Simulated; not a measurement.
# Y2, PBE: a self-consistent calculation at fixed positions

Program: an electronic-structure code (development build), plane waves with its own PAW datasets. The cell is a known structure type with other elements put in, at an estimated volume. It was generated, and needn't be a real material.

## Input

Lengths are in Å, energies in eV and positions fractional. Keys for the starting density, mixing and convergence are left out.

```yaml
crystal:
  lattice:
    - [1.79924, 3.116372, 0.0]
    - [-1.79924, 3.116372, 0.0]
    - [0.0, 0.0, 5.693495]
  atoms:
    - { symbol: "Y", position: [0.33333, 0.33334, 0.25] }
    - { symbol: "Y", position: [0.66666, 0.66667, 0.75] }
kpoints:
  mp_grid: { grid: [6, 6, 3], shift: [0.0, 0.0, 0.0] }
magnetization:
  spin_polarized: false
scf:
  occupations: { method: fermi_dirac }
  lower_state_search: "off"
hamiltonian:
  pseudopotentials: { kind: paw }
  xc: pbe
basis:
  ecutwfc: 420
```

## Result

- Free energy: -7697.3995 eV per cell, -3848.6997 eV per atom (its zero depends on the PAW datasets)
- Energy extrapolated to zero smearing: -7697.3437 eV per cell
- Valence electrons: 22
- k-points at the start of the run: 14
- Spin: not polarised

Electrons near each atom are the smooth valence density's integral over a sphere (radii in Å: Y 1.40). The spheres may overlap, only waves up to 11 Å⁻¹ are summed, and the values aren't ionic charges.

| Atom | Electrons |
|---|---|
| Y 1 | 8.87 |
| Y 2 | 8.87 |

Long-wave Fourier components of the smooth valence density, as its integral over the cell times exp(-iG·r), in electrons:

| h k l | d, Å | Re | Im |
|---|---|---|---|
| 0 1 0 | 3.116 | -5.41 | 0.00 |
| 1 0 0 | 3.116 | -5.41 | 0.00 |
| 1 1 0 | 3.116 | -5.41 | 0.00 |
| 0 0 2 | 2.847 | -9.74 | 0.00 |
| 0 1 1 | 2.734 | -8.04 | 0.00 |
| 0 1 -1 | 2.734 | 8.04 | 0.00 |
| 1 0 1 | 2.734 | -8.04 | 0.00 |
| 1 0 -1 | 2.734 | 8.04 | 0.00 |
| 1 1 1 | 2.734 | 8.04 | 0.00 |
| 1 1 -1 | 2.734 | -8.04 | 0.00 |
| 0 1 2 | 2.102 | 3.24 | 0.00 |
| 0 1 -2 | 2.102 | 3.24 | 0.00 |
| 1 0 2 | 2.102 | 3.24 | 0.00 |
| 1 0 -2 | 2.102 | 3.24 | 0.00 |

This state isn't known to be the ground state.
